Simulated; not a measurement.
# Si2S2Hf2, r2SCAN with spin-orbit coupling: a self-consistent calculation at fixed positions

Program: an electronic-structure code (development build), plane waves with its own PAW datasets. The cell is strained, with displaced atoms. It was generated, and needn't be a real material.

## Input

Lengths are in Å, energies in eV and positions fractional. Keys for the starting density, mixing and convergence are left out.

```yaml
crystal:
  lattice:
    - [3.513644, 0.006142, -0.000352]
    - [0.006142, 3.56412, 0.00127]
    - [-0.0008, 0.002886, 7.991451]
  atoms:
    - { symbol: Si, position: [0.042287, 0.97818, 0.009361] }
    - { symbol: Si, position: [0.511437, 0.538119, 0.000899] }
    - { symbol: S, position: [0.997596, 0.496039, 0.630035] }
    - { symbol: S, position: [0.509512, 0.977785, 0.416652] }
    - { symbol: Hf, position: [0.977705, 0.505088, 0.268838] }
    - { symbol: Hf, position: [0.485428, 0.002943, 0.728975] }
kpoints:
  mp_grid: { grid: [5, 5, 3], shift: [0.0, 0.5, 0.5] }
magnetization:
  noncollinear: true
  spin_orbit: true
scf:
  occupations: { method: methfessel_paxton, width: 0.1232 }
hamiltonian:
  pseudopotentials: { kind: paw_fr }
  xc: r2scan
basis:
  ecutwfc: 500
```

## Result

- Free energy: -34510.6095 eV per cell, -5751.7682 eV per atom (its zero depends on the PAW datasets)
- Energy extrapolated to zero smearing: -34510.6093 eV per cell
- Valence electrons: 72
- k-points at the start of the run: 38
- Spin: spinor wavefunctions, with every site's spin moment under 0.01 μB

Electrons near each atom are the smooth valence density's integral over a sphere (radii in Å: Si 1.40, S 1.32, Hf 1.40). The spheres may overlap, only waves up to 11 Å⁻¹ are summed, and the values aren't ionic charges.

| Atom | Electrons |
|---|---|
| Si 1 | 3.75 |
| Si 2 | 3.75 |
| S 3 | 5.57 |
| S 4 | 5.53 |
| Hf 5 | 23.93 |
| Hf 6 | 24.09 |

Long-wave Fourier components of the smooth valence density, as the integral over the cell of the density times exp(-iG·r), in electrons:

| h k l | d, Å | Re | Im |
|---|---|---|---|
| 0 0 1 | 7.991 | -7.57 | 0.97 |
| 0 0 2 | 3.996 | -33.7 | -1.32 |
| 0 1 0 | 3.564 | 0.03 | 1.31 |
| 1 0 0 | 3.514 | -0.17 | 0.85 |
| 0 1 1 | 3.256 | 0.45 | 32.7 |
| 0 1 -1 | 3.254 | -1.98 | -32.3 |
| 1 0 -1 | 3.217 | -3.47 | 31.7 |
| 1 0 1 | 3.216 | 4.98 | -32.7 |
| 0 0 3 | 2.664 | 14.5 | -0.72 |
| 0 1 2 | 2.661 | 0.77 | -3.73 |
| 0 1 -2 | 2.659 | 1.77 | 4.22 |
| 1 0 -2 | 2.639 | -0.22 | -4.62 |
| 1 0 2 | 2.638 | -2.18 | 2.95 |
| 1 1 0 | 2.506 | -32.8 | -3.23 |

This state isn't known to be the ground state.
